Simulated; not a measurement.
# Si2BLi2, a composed functional: a self-consistent calculation at fixed positions

Program: an electronic-structure code (development build), plane waves with its own PAW datasets. The cell is a known structure type with other elements put in, at an estimated volume. It was generated, and needn't be a real material.

## Input

Lengths are in Å, energies in eV and positions fractional. Keys for the starting density, mixing and convergence are left out.

```yaml
crystal:
  lattice:
    - [0.0, 3.647003, 0.0]
    - [3.647003, 0.0, 0.0]
    - [1.823501, 1.823501, -4.513617]
  atoms:
    - { symbol: Si, position: [0.384, 0.384, 0.232] }
    - { symbol: Si, position: [0.616, 0.616, 0.768] }
    - { symbol: B, position: [0.0, 0.0, 0.0] }
    - { symbol: Li, position: [0.75, 0.25, 0.5] }
    - { symbol: Li, position: [0.25, 0.75, 0.5] }
kpoints:
  mp_grid: { grid: [3, 3, 3], shift: [0, 0, 0] }
magnetization:
  spin_polarized: false
scf:
  occupations: { method: fermi_dirac }
hamiltonian:
  pseudopotentials: { kind: paw }
  xc:
    exchange: pbe
    correlation: pbe
    exx: [{ coeff: 0.295, omega: 1.126 }, { coeff: 0.111 }]
basis:
  ecutwfc: 420
```

## Result

The hybrid ran on the mesh above. Its free energy and density were then corrected to a 5×5×4 mesh, by adding the change that a PBE run showed between the two meshes.

- Free energy: -1831.6071 eV per cell, -366.3214 eV per atom (its zero depends on the PAW datasets)
- Valence electrons: 17
- k-points at the start of the run: 6
- Spin: not polarised

Electrons near each atom are the smooth valence density's integral over a sphere (radii in Å: Si 1.40, B 1.15, Li 1.40). The spheres may overlap, only waves up to 11 Å⁻¹ are summed, and the values aren't ionic charges.

| Atom | Electrons |
|---|---|
| Si 1 | 3.59 |
| Si 2 | 3.59 |
| B 3 | 2.12 |
| Li 4 | 3.78 |
| Li 5 | 3.78 |

Long-wave Fourier components of the smooth valence density, as its integral over the cell times exp(-iG·r), in electrons:

| h k l | d, Å | Re | Im |
|---|---|---|---|
| 0 0 1 | 4.514 | -2.14 | 0.00 |
| 1 0 1 | 3.381 | -0.68 | 0.00 |
| 0 1 0 | 3.381 | -0.68 | 0.00 |
| 0 1 1 | 3.381 | -0.68 | 0.00 |
| 1 0 0 | 3.381 | -0.68 | 0.00 |
| 1 1 1 | 2.579 | -1.23 | 0.00 |
| 1 -1 0 | 2.579 | -1.24 | 0.00 |
| 0 1 2 | 2.321 | 0.94 | 0.00 |
| 0 1 -1 | 2.321 | 0.94 | 0.00 |
| 1 0 2 | 2.321 | 0.94 | 0.00 |
| 1 0 -1 | 2.321 | 0.94 | 0.00 |
| 0 0 2 | 2.257 | 3.54 | 0.00 |
| 1 1 0 | 2.239 | 3.79 | 0.00 |
| 1 -1 1 | 2.239 | 3.78 | 0.00 |

This state isn't known to be the ground state.
